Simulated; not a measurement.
# Pt4Y8, PBEsol: a self-consistent calculation at fixed positions

Program: an electronic-structure code (development build), plane waves with its own PAW datasets. The cell is a known structure type with other elements put in, at an estimated volume. It was generated, and needn't be a real material.

## Input

Lengths are in Å, energies in eV and positions fractional. Keys for the starting density, mixing and convergence are left out.

```yaml
crystal:
  lattice:
    - [6.996398, 0.0, 0.0]
    - [0.0, 4.85077, 0.0]
    - [0.0, 0.0, 8.75951]
  atoms:
    - { symbol: Pt, position: [0.24296, 0.25, 0.39987] }
    - { symbol: Pt, position: [0.25704, 0.75, 0.89987] }
    - { symbol: Pt, position: [0.74296, 0.25, 0.10013] }
    - { symbol: Pt, position: [0.75704, 0.75, 0.60013] }
    - { symbol: "Y", position: [0.1474, 0.25, 0.08075] }
    - { symbol: "Y", position: [0.3526, 0.75, 0.58075] }
    - { symbol: "Y", position: [0.6474, 0.25, 0.41925] }
    - { symbol: "Y", position: [0.8526, 0.75, 0.91925] }
    - { symbol: "Y", position: [0.01605, 0.25, 0.67592] }
    - { symbol: "Y", position: [0.48395, 0.75, 0.17592] }
    - { symbol: "Y", position: [0.51605, 0.25, 0.82408] }
    - { symbol: "Y", position: [0.98395, 0.75, 0.32408] }
kpoints:
  mp_grid: { grid: [3, 4, 2], shift: [0.5, 0.0, 0.0] }
magnetization:
  spin_polarized: false
scf:
  occupations: { method: gaussian, width: 0.2204 }
  lower_state_search: "off"
hamiltonian:
  pseudopotentials: { kind: paw }
  xc: pbesol
basis:
  ecutwfc: 420
```

## Result

- Free energy: -79906.8550 eV per cell, -6658.9046 eV per atom (its zero depends on the PAW datasets)
- Energy extrapolated to zero smearing: -79906.7134 eV per cell
- Valence electrons: 160
- k-points at the start of the run: 12
- Spin: not polarised

Electrons near each atom are the smooth valence density's integral over a sphere (radii in Å: Pt 1.40, Y 1.40). The spheres may overlap, only waves up to 11 Å⁻¹ are summed, and the values aren't ionic charges.

| Atom | Electrons |
|---|---|
| Pt 1 | 17.00 |
| Pt 2 | 17.00 |
| Pt 3 | 17.00 |
| Pt 4 | 17.00 |
| Y 5 | 8.98 |
| Y 6 | 8.98 |
| Y 7 | 8.98 |
| Y 8 | 8.98 |
| Y 9 | 8.85 |
| Y 10 | 8.85 |
| Y 11 | 8.85 |
| Y 12 | 8.85 |

Long-wave Fourier components of the smooth valence density, as its integral over the cell times exp(-iG·r), in electrons:

| h k l | d, Å | Re | Im |
|---|---|---|---|
| 1 0 1 | 5.467 | 0.51 | 0.00 |
| 1 0 -1 | 5.467 | 0.51 | 0.00 |
| 0 0 2 | 4.380 | 15.5 | 0.00 |
| 0 1 1 | 4.244 | -21.1 | 0.00 |
| 0 1 -1 | 4.244 | 21.1 | 0.00 |
| 1 0 2 | 3.712 | 29.3 | 0.00 |
| 1 0 -2 | 3.712 | -29.3 | 0.00 |
| 1 1 1 | 3.628 | 24.4 | 0.00 |
| 1 1 -1 | 3.628 | 24.4 | 0.00 |
| 1 -1 1 | 3.628 | -24.4 | 0.00 |
| 1 -1 -1 | 3.628 | -24.4 | 0.00 |
| 2 0 0 | 3.498 | -32.2 | 0.00 |
| 2 0 1 | 3.249 | -9.06 | 0.00 |
| 2 0 -1 | 3.249 | 9.06 | 0.00 |

This state isn't known to be the ground state.
